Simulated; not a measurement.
# Ce4Mg4Pd4, r2SCAN: a self-consistent calculation at fixed positions

Program: an electronic-structure code (development build), plane waves with its own PAW datasets. The cell is a known structure type with other elements put in, then strained and with its atoms displaced. It was generated, and needn't be a real material.

## Input

Lengths are in Å, energies in eV and positions fractional. Keys for the starting density, mixing and convergence are left out.

```yaml
crystal:
  lattice:
    - [7.722679, 0.000623, 0.000554]
    - [0.000362, 4.502675, -0.00047]
    - [0.000646, -0.000943, 9.018924]
  atoms:
    - { symbol: Ce, position: [0.03122, 0.264796, 0.657761] }
    - { symbol: Ce, position: [0.477171, 0.769537, 0.173509] }
    - { symbol: Ce, position: [0.524051, 0.256675, 0.816581] }
    - { symbol: Ce, position: [0.975081, 0.702154, 0.333983] }
    - { symbol: Mg, position: [0.145293, 0.213849, 0.051297] }
    - { symbol: Mg, position: [0.364958, 0.715865, 0.53752] }
    - { symbol: Mg, position: [0.643707, 0.26651, 0.43453] }
    - { symbol: Mg, position: [0.865776, 0.714794, 0.932882] }
    - { symbol: Pd, position: [0.259249, 0.233268, 0.372515] }
    - { symbol: Pd, position: [0.194265, 0.748304, 0.880122] }
    - { symbol: Pd, position: [0.773482, 0.220598, 0.120446] }
    - { symbol: Pd, position: [0.711839, 0.724164, 0.635454] }
kpoints:
  mp_grid: { grid: [3, 4, 2], shift: [0.5, 0.0, 0.0] }
magnetization:
  spin_polarized: false
scf:
  occupations: { method: fermi_dirac, width: 0.0916 }
  lower_state_search: standard
hamiltonian:
  pseudopotentials: { kind: paw }
  xc: r2scan
basis:
  ecutwfc: 500
```

## Result

- Free energy: -62011.7821 eV per cell, -5167.6485 eV per atom (its zero depends on the PAW datasets)
- Energy extrapolated to zero smearing: -62011.3123 eV per cell
- Valence electrons: 160
- k-points at the start of the run: 14
- Spin: not polarised

Electrons near each atom are the smooth valence density's integral over a sphere (radii in Å: Ce 1.40, Mg 1.40, Pd 1.40). The spheres may overlap, only waves up to 11 Å⁻¹ are summed, and the values aren't ionic charges.

| Atom | Electrons |
|---|---|
| Ce 1 | 9.21 |
| Ce 2 | 9.19 |
| Ce 3 | 9.19 |
| Ce 4 | 9.21 |
| Mg 5 | 8.93 |
| Mg 6 | 8.94 |
| Mg 7 | 8.90 |
| Mg 8 | 8.95 |
| Pd 9 | 17.26 |
| Pd 10 | 17.26 |
| Pd 11 | 17.21 |
| Pd 12 | 17.25 |

Long-wave Fourier components of the smooth valence density, as its integral over the cell times exp(-iG·r), in electrons:

| h k l | d, Å | Re | Im |
|---|---|---|---|
| 0 0 1 | 9.019 | -0.47 | -0.17 |
| 1 0 0 | 7.723 | 3.17 | -0.02 |
| 1 0 1 | 5.866 | 10.8 | 2.06 |
| 1 0 -1 | 5.866 | 15.5 | 0.14 |
| 0 0 2 | 4.510 | 8.69 | 2.74 |
| 0 1 0 | 4.503 | -3.19 | -0.33 |
| 0 1 -1 | 4.029 | 33.8 | 6.84 |
| 0 1 1 | 4.028 | -20.9 | -4.82 |
| 1 0 2 | 3.894 | 37.5 | 1.60 |
| 1 0 -2 | 3.894 | -32.4 | -8.94 |
| 1 1 0 | 3.890 | -1.39 | -3.10 |
| 1 -1 0 | 3.889 | 0.07 | -3.73 |
| 2 0 0 | 3.861 | -31.3 | -9.94 |
| 1 1 -1 | 3.572 | 16.8 | 6.10 |

This state isn't known to be the ground state.
